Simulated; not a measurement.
# Pb2, r2SCAN: a self-consistent calculation at fixed positions

Program: an electronic-structure code (development build), plane waves with its own PAW datasets. The system is an isolated atom, molecule or cluster in a periodic box.

## Input

Lengths are in Å, energies in eV and positions fractional. Keys for the starting density, mixing and convergence are left out.

```yaml
crystal:
  lattice:
    - [10.01675, 0.0, 0.0]
    - [0.0, 10.01675, 0.0]
    - [0.0, 0.0, 10.01675]
  atoms:
    - { symbol: Pb, position: [0.5, 0.5, 0.360411542], spin: 1.0 }
    - { symbol: Pb, position: [0.5, 0.5, 0.639588458], spin: 1.0 }
kpoints:
  mp_grid: { grid: [1, 1, 1], shift: [0.0, 0.0, 0.0] }
magnetization:
  spin_polarized: true
scf:
  occupations: { method: fermi_dirac, width: 0.0118 }
hamiltonian:
  pseudopotentials: { kind: paw }
  xc: r2scan
basis:
  ecutwfc: 500
```

## Result

- Free energy: -23838.3016 eV per cell, -11919.1508 eV per atom (its zero depends on the PAW datasets)
- Energy extrapolated to zero smearing: -23838.3016 eV per cell
- Valence electrons: 28
- k-points at the start of the run: 1
- Spin: collinear
- Total spin moment of the cell: about 2.0 μB

Electrons near each atom are the smooth valence density's integral over a sphere (radii in Å: Pb 1.40). The spheres may overlap, only waves up to 11 Å⁻¹ are summed, and the values aren't ionic charges. The spin moments are the program's own, from other spheres that don't overlap.

| Atom | Electrons | Spin moment, μB |
|---|---|---|
| Pb 1 | 11.96 | 0.21 |
| Pb 2 | 11.96 | 0.21 |

Long-wave Fourier components of the smooth valence density, as its integral over the cell times exp(-iG·r), in electrons:

| h k l | d, Å | Re | Im |
|---|---|---|---|
| 0 0 1 | 10.017 | -16.6 | 0.00 |
| 0 1 0 | 10.017 | -26.2 | 0.00 |
| 1 0 0 | 10.017 | -26.2 | 0.00 |
| 0 1 1 | 7.083 | 15.6 | 0.00 |
| 0 1 -1 | 7.083 | 15.6 | 0.00 |
| 1 0 1 | 7.083 | 15.6 | 0.00 |
| 1 0 -1 | 7.083 | 15.6 | 0.00 |
| 1 1 0 | 7.083 | 24.6 | 0.00 |
| 1 -1 0 | 7.083 | 24.6 | 0.00 |
| 1 1 1 | 5.783 | -14.6 | 0.00 |
| 1 1 -1 | 5.783 | -14.6 | 0.00 |
| 1 -1 1 | 5.783 | -14.6 | 0.00 |
| 1 -1 -1 | 5.783 | -14.6 | 0.00 |
| 0 0 2 | 5.008 | -3.78 | 0.00 |

This state isn't known to be the ground state.
